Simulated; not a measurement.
# Ni3In3Tm3, PBE: a self-consistent calculation at fixed positions

Program: an electronic-structure code (development build), plane waves with its own PAW datasets. The cell is a known structure type with other elements put in, at an estimated volume. It was generated, and needn't be a real material.

## Input

Lengths are in Å, energies in eV and positions fractional. Keys for the starting density, mixing and convergence are left out.

```yaml
crystal:
  lattice:
    - [3.65373502, 6.32845328, 0.0]
    - [-3.65373502, 6.32845328, 0.0]
    - [0.0, 0.0, 3.72107161]
  atoms:
    - { symbol: Ni, position: [0.0, 0.0, 0.5] }
    - { symbol: In, position: [0.74116, 0.25884, 0.0] }
    - { symbol: In, position: [0.25884, 0.0, 0.0] }
    - { symbol: In, position: [0.0, 0.74116, 0.0] }
    - { symbol: Tm, position: [0.40473, 0.59527, 0.5] }
    - { symbol: Tm, position: [0.59527, 0.0, 0.5] }
    - { symbol: Tm, position: [0.0, 0.40473, 0.5] }
    - { symbol: Ni, position: [0.3333, 0.3334, 0.0] }
    - { symbol: Ni, position: [0.6667, 0.6666, 0.0] }
kpoints:
  mp_grid: { grid: [3, 3, 5], shift: [0.0, 0.0, 0.5] }
magnetization:
  spin_polarized: false
scf:
  occupations: { method: fermi_dirac, width: 0.0218 }
hamiltonian:
  pseudopotentials: { kind: paw }
  xc: pbe
basis:
  ecutwfc: 420
```

## Result

- Free energy: -73049.8350 eV per cell, -8116.6483 eV per atom (its zero depends on the PAW datasets)
- Energy extrapolated to zero smearing: -73049.7962 eV per cell
- Valence electrons: 162
- k-points at the start of the run: 12
- Spin: not polarised

Electrons near each atom are the smooth valence density's integral over a sphere (radii in Å: Ni 1.38, In 1.40, Tm 1.40). The spheres may overlap, only waves up to 11 Å⁻¹ are summed, and the values aren't ionic charges.

| Atom | Electrons |
|---|---|
| Ni 1 | 17.70 |
| In 2 | 11.68 |
| In 3 | 11.68 |
| In 4 | 11.68 |
| Tm 5 | 20.98 |
| Tm 6 | 20.98 |
| Tm 7 | 20.98 |
| Ni 8 | 17.61 |
| Ni 9 | 17.61 |

Long-wave Fourier components of the smooth valence density, as its integral over the cell times exp(-iG·r), in electrons:

| h k l | d, Å | Re | Im |
|---|---|---|---|
| 0 1 0 | 6.329 | -3.50 | 0.00 |
| 1 0 0 | 6.329 | -3.49 | 0.00 |
| 1 1 0 | 6.329 | -3.49 | 0.00 |
| 0 0 1 | 3.721 | -11.1 | 0.00 |
| 1 -1 0 | 3.654 | 12.3 | 17.3 |
| 1 2 0 | 3.654 | 12.3 | 17.3 |
| 2 1 0 | 3.654 | 12.3 | -17.3 |
| 0 1 1 | 3.208 | -10.4 | 0.00 |
| 0 1 -1 | 3.208 | -10.4 | 0.00 |
| 1 0 1 | 3.208 | -10.4 | 0.00 |
| 1 0 -1 | 3.208 | -10.4 | 0.00 |
| 1 1 1 | 3.208 | -10.4 | 0.00 |
| 1 1 -1 | 3.208 | -10.4 | 0.00 |
| 0 2 0 | 3.164 | 20.3 | 0.00 |

This state isn't known to be the ground state.
